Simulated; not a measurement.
# FeN2, B3LYP5: a self-consistent calculation at fixed positions

Program: an electronic-structure code (development build), plane waves with its own PAW datasets. The cell is a known structure type with other elements put in, at an estimated volume. It was generated, and needn't be a real material.

## Input

Lengths are in Å, energies in eV and positions fractional. Keys for the starting density, mixing and convergence are left out.

```yaml
crystal:
  lattice:
    - [0.0, 2.279218, 2.279218]
    - [2.279218, 0.0, 2.279218]
    - [2.279218, 2.279218, 0.0]
  atoms:
    - { symbol: Fe, position: [0.0, 0.0, 0.0], spin: 4.0 }
    - { symbol: "N", position: [0.25, 0.25, 0.25] }
    - { symbol: "N", position: [0.75, 0.75, 0.75] }
kpoints:
  mp_grid: { grid: [7, 7, 7], shift: [0, 0, 0] }
magnetization:
  spin_polarized: true
scf:
  occupations: { method: fermi_dirac }
hamiltonian:
  pseudopotentials: { kind: paw }
  xc: b3lyp5
basis:
  ecutwfc: 420
```

## Result

- Free energy: -5248.0749 eV per cell, -1749.3583 eV per atom (its zero depends on the PAW datasets)
- Energy extrapolated to zero smearing: -5248.0688 eV per cell
- Valence electrons: 26
- k-points at the start of the run: 20
- Spin: collinear
- Total spin moment of the cell: about 0.7 μB

Electrons near each atom are the smooth valence density's integral over a sphere (radii in Å: Fe 1.40, N 1.02). The spheres may overlap, only waves up to 11 Å⁻¹ are summed, and the values aren't ionic charges. The spin moments are the program's own, from other spheres that don't overlap.

| Atom | Electrons | Spin moment, μB |
|---|---|---|
| Fe 1 | 17.19 | 1.33 |
| N 2 | 4.84 | -0.34 |
| N 3 | 4.84 | -0.34 |

Long-wave Fourier components of the smooth valence density, as its integral over the cell times exp(-iG·r), in electrons:

| h k l | d, Å | Re | Im |
|---|---|---|---|
| 0 0 1 | 2.632 | 10.5 | 0.00 |
| 0 1 0 | 2.632 | 10.5 | 0.00 |
| 1 0 0 | 2.632 | 10.5 | 0.00 |
| 1 1 1 | 2.632 | 10.5 | 0.00 |
| 0 1 1 | 2.279 | 4.34 | 0.00 |
| 1 0 1 | 2.279 | 4.46 | 0.00 |
| 1 1 0 | 2.279 | 4.34 | 0.00 |
| 0 1 -1 | 1.612 | 9.14 | 0.00 |
| 1 0 -1 | 1.612 | 8.95 | 0.00 |
| 1 1 2 | 1.612 | 9.14 | 0.00 |
| 1 -1 0 | 1.612 | 9.14 | 0.00 |
| 1 2 1 | 1.612 | 8.95 | 0.00 |
| 2 1 1 | 1.612 | 9.14 | 0.00 |
| 0 1 2 | 1.374 | 5.02 | 0.00 |

This state isn't known to be the ground state. A hybrid can settle in a wrong state on a partly filled d or f shell, so these values are doubtful.
